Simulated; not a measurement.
# CrO3Sr, PBE +U: a self-consistent calculation at fixed positions

Program: an electronic-structure code (development build), plane waves with its own PAW datasets. The cell is a known structure type with other elements put in, at an estimated volume. It was generated, and needn't be a real material.

## Input

Lengths are in Å, energies in eV and positions fractional. Keys for the starting density, mixing and convergence are left out.

```yaml
crystal:
  lattice:
    - [3.76311117, 0.0, 0.0]
    - [0.0, 3.76311117, 0.0]
    - [0.0, 0.0, 3.76311117]
  atoms:
    - { symbol: Cr, position: [0.0, 0.0, 0.0], spin: 2.0 }
    - { symbol: O, position: [0.5, 0.0, 0.0] }
    - { symbol: O, position: [0.0, 0.5, 0.0] }
    - { symbol: O, position: [0.0, 0.0, 0.5] }
    - { symbol: Sr, position: [0.5, 0.5, 0.5] }
kpoints:
  mp_grid: { grid: [5, 5, 5], shift: [0.0, 0.0, 0.0] }
magnetization:
  spin_polarized: true
scf:
  occupations: { method: fermi_dirac, width: 0.0617 }
hamiltonian:
  pseudopotentials: { kind: paw }
  xc: pbe
  hubbard:
    projectors: all-electron-ortho-atomic
    sites: [{ species: Cr, l: d, u_eff: 6.19 }]
basis:
  ecutwfc: 420
```

## Result

- Free energy: -8623.2562 eV per cell, -1724.6512 eV per atom (its zero depends on the PAW datasets)
- Energy extrapolated to zero smearing: -8623.2281 eV per cell
- Valence electrons: 42
- k-points at the start of the run: 10
- Spin: collinear
- Total spin moment of the cell: about 2.0 μB

Electrons near each atom are the smooth valence density's integral over a sphere (radii in Å: Cr 1.40, O 0.95, Sr 1.40). The spheres may overlap, only waves up to 11 Å⁻¹ are summed, and the values aren't ionic charges. The spin moments are the program's own, from other spheres that don't overlap.

| Atom | Electrons | Spin moment, μB |
|---|---|---|
| Cr 1 | 15.01 | 2.04 |
| O 2 | 5.78 | -0.17 |
| O 3 | 5.78 | -0.17 |
| O 4 | 5.78 | -0.17 |
| Sr 5 | 8.15 | 0.00 |

Eigenvalues of the Hubbard occupation matrices (spin up; spin down):

- Cr 1 3d: 0.36 0.36 0.90 0.90 0.90; 0.12 0.12 0.12 0.28 0.28

Long-wave Fourier components of the smooth valence density, as its integral over the cell times exp(-iG·r), in electrons:

| h k l | d, Å | Re | Im |
|---|---|---|---|
| 0 0 1 | 3.763 | 9.59 | 0.00 |
| 0 1 0 | 3.763 | 9.59 | 0.00 |
| 1 0 0 | 3.763 | 9.59 | 0.00 |
| 0 1 1 | 2.661 | 8.29 | 0.00 |
| 0 1 -1 | 2.661 | 8.29 | 0.00 |
| 1 0 1 | 2.661 | 8.29 | 0.00 |
| 1 0 -1 | 2.661 | 8.29 | 0.00 |
| 1 1 0 | 2.661 | 8.29 | 0.00 |
| 1 -1 0 | 2.661 | 8.29 | 0.00 |
| 1 1 1 | 2.173 | -5.83 | 0.00 |
| 1 1 -1 | 2.173 | -5.83 | 0.00 |
| 1 -1 1 | 2.173 | -5.83 | 0.00 |
| 1 -1 -1 | 2.173 | -5.83 | 0.00 |
| 0 0 2 | 1.882 | 16.4 | 0.00 |

This state isn't known to be the ground state.
